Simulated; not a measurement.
# B4Sm2, PBE: a self-consistent calculation at fixed positions

Program: an electronic-structure code (development build), plane waves with its own PAW datasets. The cell is a known structure type with other elements put in, then strained and with its atoms displaced. It was generated, and needn't be a real material.

## Input

Lengths are in Å, energies in eV and positions fractional. Keys for the starting density, mixing and convergence are left out.

```yaml
crystal:
  lattice:
    - [-0.0036, 3.618278, -0.011467]
    - [3.624718, -0.0036, 0.004042]
    - [1.80389, 1.826258, -5.939418]
  atoms:
    - { symbol: B, position: [0.414863, 0.42185, 0.163487] }
    - { symbol: B, position: [0.173281, 0.669907, 0.661441] }
    - { symbol: B, position: [0.339257, 0.836871, 0.332032] }
    - { symbol: B, position: [0.592424, 0.590317, 0.83276] }
    - { symbol: Sm, position: [0.002025, 0.995451, 0.003636] }
    - { symbol: Sm, position: [0.758071, 0.245948, 0.505263] }
kpoints:
  mp_grid: { grid: [5, 5, 3], shift: [0.0, 0.0, 0.0] }
magnetization:
  spin_polarized: false
scf:
  occupations: { method: fermi_dirac }
  lower_state_search: "off"
hamiltonian:
  pseudopotentials: { kind: paw }
  xc: pbe
basis:
  ecutwfc: 420
```

## Result

- Free energy: -17105.4084 eV per cell, -2850.9014 eV per atom (its zero depends on the PAW datasets)
- Energy extrapolated to zero smearing: -17104.7668 eV per cell
- Valence electrons: 44
- k-points at the start of the run: 38
- Spin: not polarised

Electrons near each atom are the smooth valence density's integral over a sphere (radii in Å: B 1.15, Sm 1.40). The spheres may overlap, only waves up to 11 Å⁻¹ are summed, and the values aren't ionic charges.

| Atom | Electrons |
|---|---|
| B 1 | 2.74 |
| B 2 | 2.75 |
| B 3 | 2.75 |
| B 4 | 2.75 |
| Sm 5 | 13.88 |
| Sm 6 | 13.89 |

Long-wave Fourier components of the smooth valence density, as its integral over the cell times exp(-iG·r), in electrons:

| h k l | d, Å | Re | Im |
|---|---|---|---|
| 0 0 1 | 5.936 | -0.01 | 0.11 |
| 0 1 0 | 3.469 | 7.29 | -6.56 |
| 1 0 1 | 3.467 | 6.10 | -7.23 |
| 0 1 1 | 3.465 | 7.01 | 7.07 |
| 1 0 0 | 3.455 | 7.40 | 6.87 |
| 0 0 2 | 2.968 | 14.4 | -1.06 |
| 1 0 2 | 2.679 | 8.33 | 7.03 |
| 0 1 -1 | 2.676 | 7.12 | 7.92 |
| 0 1 2 | 2.670 | 7.19 | -7.61 |
| 1 0 -1 | 2.662 | 7.46 | -7.41 |
| 1 -1 0 | 2.563 | 0.01 | 0.33 |
| 1 1 1 | 2.558 | 0.01 | 0.35 |
| 1 -1 1 | 2.358 | 14.6 | -1.07 |
| 1 1 2 | 2.352 | 14.6 | -0.82 |

This state isn't known to be the ground state.
